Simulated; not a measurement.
# PtS2Cl6, r2SCAN: a self-consistent calculation at fixed positions

Program: an electronic-structure code (development build), plane waves with its own PAW datasets. The cell is a known structure type with other elements put in, at an estimated volume. It was generated, and needn't be a real material.

## Input

Lengths are in Å, energies in eV and positions fractional. Keys for the starting density, mixing and convergence are left out.

```yaml
crystal:
  lattice:
    - [0.0, 4.700518, 4.700518]
    - [4.700518, 0.0, 4.700518]
    - [4.700518, 4.700518, 0.0]
  atoms:
    - { symbol: Pt, position: [0.0, 0.0, 0.0] }
    - { symbol: S, position: [0.25, 0.25, 0.25] }
    - { symbol: S, position: [0.75, 0.75, 0.75] }
    - { symbol: Cl, position: [0.765, 0.235, 0.235] }
    - { symbol: Cl, position: [0.235, 0.765, 0.235] }
    - { symbol: Cl, position: [0.235, 0.765, 0.765] }
    - { symbol: Cl, position: [0.765, 0.235, 0.765] }
    - { symbol: Cl, position: [0.235, 0.235, 0.765] }
    - { symbol: Cl, position: [0.765, 0.765, 0.235] }
kpoints:
  mp_grid: { grid: [4, 4, 4], shift: [0.0, 0.0, 0.0] }
magnetization:
  spin_polarized: false
scf:
  occupations: { method: fermi_dirac, width: 0.0411 }
  lower_state_search: "off"
hamiltonian:
  pseudopotentials: { kind: paw }
  xc: r2scan
basis:
  ecutwfc: 500
```

## Result

- Free energy: -20846.1844 eV per cell, -2316.2427 eV per atom (its zero depends on the PAW datasets)
- Energy extrapolated to zero smearing: -20846.1361 eV per cell
- Valence electrons: 72
- k-points at the start of the run: 8
- Spin: not polarised

Electrons near each atom are the smooth valence density's integral over a sphere (radii in Å: Pt 1.40, S 1.32, Cl 1.28). The spheres may overlap, only waves up to 11 Å⁻¹ are summed, and the values aren't ionic charges.

| Atom | Electrons |
|---|---|
| Pt 1 | 17.72 |
| S 2 | 4.65 |
| S 3 | 4.65 |
| Cl 4 | 6.24 |
| Cl 5 | 6.24 |
| Cl 6 | 6.24 |
| Cl 7 | 6.24 |
| Cl 8 | 6.24 |
| Cl 9 | 6.24 |

Long-wave Fourier components of the smooth valence density, as its integral over the cell times exp(-iG·r), in electrons:

| h k l | d, Å | Re | Im |
|---|---|---|---|
| 0 0 1 | 5.428 | 18.2 | 0.00 |
| 0 1 0 | 5.428 | 18.2 | 0.00 |
| 1 0 0 | 5.428 | 18.2 | 0.00 |
| 1 1 1 | 5.428 | 18.2 | 0.00 |
| 0 1 1 | 4.700 | 16.4 | 0.00 |
| 1 0 1 | 4.700 | 16.4 | 0.00 |
| 1 1 0 | 4.700 | 16.4 | 0.00 |
| 0 1 -1 | 3.324 | 9.61 | 0.00 |
| 1 0 -1 | 3.324 | 9.61 | 0.00 |
| 1 1 2 | 3.324 | 9.61 | 0.00 |
| 1 2 1 | 3.324 | 9.61 | 0.00 |
| 1 -1 0 | 3.324 | 9.61 | 0.00 |
| 2 1 1 | 3.324 | 9.61 | 0.00 |
| 0 1 2 | 2.834 | 9.57 | 0.00 |

This state isn't known to be the ground state.
